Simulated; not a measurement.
# Ga3LaPd2, PBE: a self-consistent calculation at fixed positions

Program: an electronic-structure code (development build), plane waves with its own PAW datasets. The cell is disordered. It was generated, and needn't be a real material.

## Input

Lengths are in Å, energies in eV and positions fractional. Keys for the starting density, mixing and convergence are left out.

```yaml
crystal:
  lattice:
    - [4.639901, 0.405298, 1.070877]
    - [-1.041516, 4.834925, 0.328525]
    - [0.350944, 0.474831, 5.584017]
  atoms:
    - { symbol: Ga, position: [0.207512, 0.006684, 0.309154] }
    - { symbol: Ga, position: [0.163001, 0.508495, 0.167056] }
    - { symbol: Ga, position: [0.451851, 0.624057, 0.450704] }
    - { symbol: La, position: [0.833097, 0.598392, 0.786627] }
    - { symbol: Pd, position: [0.51689, 0.123049, 0.601581] }
    - { symbol: Pd, position: [0.775239, 0.040615, 0.127815] }
kpoints:
  mp_grid: { grid: [4, 4, 4], shift: [0.5, 0.5, 0.5] }
magnetization:
  spin_polarized: false
scf:
  occupations: { method: fermi_dirac }
  lower_state_search: "off"
hamiltonian:
  pseudopotentials: { kind: paw }
  xc: pbe
basis:
  ecutwfc: 420
```

## Result

- Free energy: -31546.3417 eV per cell, -5257.7236 eV per atom (its zero depends on the PAW datasets)
- Energy extrapolated to zero smearing: -31546.2729 eV per cell
- Valence electrons: 86
- k-points at the start of the run: 32
- Spin: not polarised

Electrons near each atom are the smooth valence density's integral over a sphere (radii in Å: Ga 1.40, La 1.40, Pd 1.40). The spheres may overlap, only waves up to 11 Å⁻¹ are summed, and the values aren't ionic charges.

| Atom | Electrons |
|---|---|
| Ga 1 | 12.19 |
| Ga 2 | 12.04 |
| Ga 3 | 12.27 |
| La 4 | 8.25 |
| Pd 5 | 17.21 |
| Pd 6 | 17.33 |

Long-wave Fourier components of the smooth valence density, as its integral over the cell times exp(-iG·r), in electrons:

| h k l | d, Å | Re | Im |
|---|---|---|---|
| 0 0 1 | 5.290 | -9.22 | -18.3 |
| 0 1 0 | 4.853 | 11.8 | -2.32 |
| 1 0 0 | 4.518 | -10.9 | -1.04 |
| 1 0 1 | 4.124 | 10.7 | 0.61 |
| 0 1 1 | 3.935 | 0.66 | -7.15 |
| 1 -1 0 | 3.594 | -9.06 | 7.30 |
| 0 1 -1 | 3.300 | -3.81 | 5.04 |
| 1 -1 1 | 3.149 | 17.3 | 8.83 |
| 1 1 1 | 3.136 | -0.68 | -1.28 |
| 1 1 0 | 3.079 | -0.67 | 13.3 |
| 1 0 -1 | 3.007 | 32.2 | 19.7 |
| 1 -1 -1 | 2.823 | -17.3 | 15.1 |
| 1 0 2 | 2.672 | -3.95 | 7.14 |
| 0 0 2 | 2.645 | -3.62 | -15.7 |

This state isn't known to be the ground state.
